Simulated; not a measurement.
# Mn2N2, PBE +U: a self-consistent calculation at fixed positions

Program: an electronic-structure code (development build), plane waves with its own PAW datasets. The cell is a known structure type with other elements put in, at an estimated volume. It was generated, and needn't be a real material.

## Input

Lengths are in Å, energies in eV and positions fractional. Keys for the starting density, mixing and convergence are left out.

```yaml
crystal:
  lattice:
    - [2.13341963, 2.13341963, 0.0]
    - [-2.13341963, 2.13341963, 0.0]
    - [0.0, 0.0, 4.26683925]
  atoms:
    - { symbol: Mn, position: [0.0, 0.0, 0.0], spin: 4.0 }
    - { symbol: Mn, position: [0.5, 0.5, 0.5], spin: -4.0 }
    - { symbol: "N", position: [0.0, 0.0, 0.5] }
    - { symbol: "N", position: [0.5, 0.5, 0.0] }
kpoints:
  mp_grid: { grid: [6, 6, 4], shift: [0.0, 0.0, 0.0] }
magnetization:
  spin_polarized: true
scf:
  occupations: { method: fermi_dirac }
hamiltonian:
  pseudopotentials: { kind: paw }
  xc: pbe
  hubbard:
    projectors: all-electron-ortho-atomic
    sites: [{ species: Mn, l: d, u_eff: 6.7 }]
basis:
  ecutwfc: 420
```

## Result

- Free energy: -8560.7262 eV per cell, -2140.1816 eV per atom (its zero depends on the PAW datasets)
- Energy extrapolated to zero smearing: -8560.7168 eV per cell
- Valence electrons: 40
- k-points at the start of the run: 30
- Spin: collinear
- Total spin moment of the cell: about 0.0 μB

Electrons near each atom are the smooth valence density's integral over a sphere (radii in Å: Mn 1.40, N 1.02). The spheres may overlap, only waves up to 11 Å⁻¹ are summed, and the values aren't ionic charges. The spin moments are the program's own, from other spheres that don't overlap.

| Atom | Electrons | Spin moment, μB |
|---|---|---|
| Mn 1 | 14.66 | 3.86 |
| Mn 2 | 14.66 | -3.86 |
| N 3 | 4.93 | 0.10 |
| N 4 | 4.93 | -0.10 |

Long-wave Fourier components of the smooth valence density, as its integral over the cell times exp(-iG·r), in electrons:

| h k l | d, Å | Re | Im |
|---|---|---|---|
| 0 1 1 | 2.463 | 12.4 | 0.00 |
| 0 1 -1 | 2.463 | 12.4 | 0.00 |
| 1 0 1 | 2.463 | 12.4 | 0.00 |
| 1 0 -1 | 2.463 | 12.4 | 0.00 |
| 1 1 0 | 2.133 | 20.6 | 0.00 |
| 1 -1 0 | 2.133 | 20.6 | 0.00 |
| 0 0 2 | 2.133 | 20.7 | 0.00 |
| 0 2 0 | 1.509 | 12.6 | 0.00 |
| 2 0 0 | 1.509 | 12.6 | 0.00 |
| 1 1 2 | 1.509 | 12.7 | 0.00 |
| 1 1 -2 | 1.509 | 12.7 | 0.00 |
| 1 -1 2 | 1.509 | 12.7 | 0.00 |
| 1 -1 -2 | 1.509 | 12.7 | 0.00 |
| 1 2 1 | 1.286 | 6.81 | 0.00 |

This state isn't known to be the ground state.
